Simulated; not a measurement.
# FeO3Ba, ωPBEh: a self-consistent calculation at fixed positions

Program: an electronic-structure code (development build), plane waves with its own PAW datasets. The cell is strained, with displaced atoms. It was generated, and needn't be a real material.

## Input

Lengths are in Å, energies in eV and positions fractional. Keys for the starting density, mixing and convergence are left out.

```yaml
crystal:
  lattice:
    - [4.036266, 0.034677, 0.026141]
    - [0.034677, 4.166466, 0.130473]
    - [0.026141, 0.130473, 4.094809]
  atoms:
    - { symbol: Fe, position: [0.472427, 0.499511, 0.492308], spin: 4.0 }
    - { symbol: O, position: [0.491067, 0.534295, 0.008261] }
    - { symbol: O, position: [0.004647, 0.513629, 0.516902] }
    - { symbol: O, position: [0.504815, 0.989388, 0.503124] }
    - { symbol: Ba, position: [0.006504, 0.003418, 0.989366] }
kpoints:
  mp_grid: { grid: [3, 3, 3], shift: [0, 0, 0] }
magnetization:
  spin_polarized: true
scf:
  occupations: { method: cold, width: 0.206 }
hamiltonian:
  pseudopotentials: { kind: paw }
  xc: wpbeh
basis:
  ecutwfc: 420
```

## Result

The hybrid ran on the mesh above. Its free energy and density were then corrected to a 5×4×5 mesh, by adding the change that a PBE run showed between the two meshes.

- Free energy: -12134.0212 eV per cell, -2426.8042 eV per atom (its zero depends on the PAW datasets)
- Valence electrons: 44
- k-points at the start of the run: 14
- Spin: collinear
- Total spin moment of the cell: about 4.0 μB

Electrons near each atom are the smooth valence density's integral over a sphere (radii in Å: Fe 1.40, O 0.95, Ba 1.40). The spheres may overlap, only waves up to 11 Å⁻¹ are summed, and the values aren't ionic charges. The spin moments are the program's own, from other spheres that don't overlap.

| Atom | Electrons | Spin moment, μB |
|---|---|---|
| Fe 1 | 15.59 | 3.60 |
| O 2 | 5.62 | 0.00 |
| O 3 | 5.63 | 0.04 |
| O 4 | 5.61 | -0.03 |
| Ba 5 | 7.37 | 0.00 |

Long-wave Fourier components of the smooth valence density, as its integral over the cell times exp(-iG·r), in electrons:

| h k l | d, Å | Re | Im |
|---|---|---|---|
| 0 1 0 | 4.160 | -12.4 | 1.78 |
| 0 0 1 | 4.088 | -12.5 | 0.11 |
| 1 0 0 | 4.036 | -12.4 | -2.71 |
| 0 1 1 | 3.012 | 10.0 | 0.86 |
| 1 1 0 | 2.920 | 9.49 | 1.38 |
| 1 0 1 | 2.890 | 9.38 | 2.87 |
| 1 -1 0 | 2.873 | 9.25 | 3.15 |
| 1 0 -1 | 2.855 | 9.43 | 0.16 |
| 0 1 -1 | 2.828 | 9.43 | -0.35 |
| 1 1 1 | 2.438 | 3.88 | -3.77 |
| 1 -1 -1 | 2.390 | 3.41 | 0.16 |
| 1 1 -1 | 2.319 | 3.29 | -1.66 |
| 1 -1 1 | 2.313 | 3.33 | -1.80 |
| 0 2 0 | 2.080 | 18.9 | -1.41 |

This state isn't known to be the ground state. A hybrid can settle in a wrong state on a partly filled d or f shell, so these values are doubtful.
